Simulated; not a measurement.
# ZnGa8N9, PBEsol: a self-consistent calculation at fixed positions

Program: an electronic-structure code (development build), plane waves with its own PAW datasets. The cell is a slab in vacuum. It was generated, and needn't be a real material.

## Input

Lengths are in Å, energies in eV and positions fractional. Keys for the starting density, mixing and convergence are left out.

```yaml
crystal:
  lattice:
    - [9.87388604, 0.0, 0.0]
    - [-4.93694302, 8.55103614, 0.0]
    - [0.0, 0.0, 12.0]
  atoms:
    - { symbol: Zn, position: [0.0, 0.0, 0.5] }
    - { symbol: Ga, position: [0.0, 0.333333333, 0.5] }
    - { symbol: Ga, position: [0.0, 0.666666667, 0.5] }
    - { symbol: Ga, position: [0.333333333, 0.0, 0.5] }
    - { symbol: Ga, position: [0.333333333, 0.333333333, 0.5] }
    - { symbol: Ga, position: [0.333333333, 0.666666667, 0.5] }
    - { symbol: Ga, position: [0.666666667, 0.0, 0.5] }
    - { symbol: Ga, position: [0.666666667, 0.333333333, 0.5] }
    - { symbol: Ga, position: [0.666666667, 0.666666667, 0.5] }
    - { symbol: "N", position: [0.118283422, 0.236566844, 0.5], spin: 0.3333 }
    - { symbol: "N", position: [0.111111111, 0.555555556, 0.5] }
    - { symbol: "N", position: [0.118283422, 0.881716578, 0.5], spin: 0.3333 }
    - { symbol: "N", position: [0.444444444, 0.222222222, 0.5] }
    - { symbol: "N", position: [0.444444444, 0.555555556, 0.5] }
    - { symbol: "N", position: [0.444444444, 0.888888889, 0.5] }
    - { symbol: "N", position: [0.777777778, 0.222222222, 0.5] }
    - { symbol: "N", position: [0.777777778, 0.555555556, 0.5] }
    - { symbol: "N", position: [0.763433156, 0.881716578, 0.5], spin: 0.3333 }
kpoints:
  mp_grid: { grid: [2, 2, 1], shift: [0.0, 0.0, 0.0] }
magnetization:
  spin_polarized: true
scf:
  occupations: { method: gaussian, width: 0.0154 }
hamiltonian:
  pseudopotentials: { kind: paw }
  xc: pbesol
basis:
  ecutwfc: 420
```

## Result

- Free energy: -36631.7845 eV per cell, -2035.0991 eV per atom (its zero depends on the PAW datasets)
- Energy extrapolated to zero smearing: -36631.7819 eV per cell
- Valence electrons: 161
- k-points at the start of the run: 2
- Spin: collinear
- Total spin moment of the cell: about 1.0 μB

Electrons near each atom are the smooth valence density's integral over a sphere (radii in Å: Zn 1.40, Ga 1.40, N 1.02). The spheres may overlap, only waves up to 11 Å⁻¹ are summed, and the values aren't ionic charges. The spin moments are the program's own, from other spheres that don't overlap.

| Atom | Electrons | Spin moment, μB |
|---|---|---|
| Zn 1 | 11.48 | 0.02 |
| Ga 2 | 12.76 | 0.00 |
| Ga 3 | 12.76 | 0.00 |
| Ga 4 | 12.76 | 0.00 |
| Ga 5 | 12.76 | 0.00 |
| Ga 6 | 12.64 | 0.00 |
| Ga 7 | 12.76 | 0.00 |
| Ga 8 | 12.65 | 0.00 |
| Ga 9 | 12.76 | 0.00 |
| N 10 | 4.87 | 0.14 |
| N 11 | 4.88 | 0.06 |
| N 12 | 4.87 | 0.14 |
| N 13 | 4.88 | 0.04 |
| N 14 | 4.88 | 0.06 |
| N 15 | 4.88 | 0.06 |
| N 16 | 4.88 | 0.04 |
| N 17 | 4.88 | 0.04 |
| N 18 | 4.87 | 0.14 |

Long-wave Fourier components of the smooth valence density, as its integral over the cell times exp(-iG·r), in electrons:

| h k l | d, Å | Re | Im |
|---|---|---|---|
| 0 0 1 | 12.000 | -157 | 0.00 |
| 0 1 0 | 8.551 | -1.57 | 0.30 |
| 1 0 0 | 8.551 | -1.57 | -0.30 |
| 1 -1 0 | 8.551 | -1.57 | 0.30 |
| 0 1 1 | 6.964 | 1.52 | -0.29 |
| 0 1 -1 | 6.964 | 1.52 | -0.29 |
| 1 0 1 | 6.964 | 1.52 | 0.29 |
| 1 0 -1 | 6.964 | 1.52 | 0.29 |
| 1 -1 1 | 6.964 | 1.52 | -0.29 |
| 1 -1 -1 | 6.964 | 1.52 | -0.29 |
| 0 0 2 | 6.000 | 145 | 0.00 |
| 1 1 0 | 4.937 | -1.74 | 0.00 |
| 1 -2 0 | 4.937 | -1.74 | 0.00 |
| 2 -1 0 | 4.937 | -1.74 | 0.00 |

This state isn't known to be the ground state.
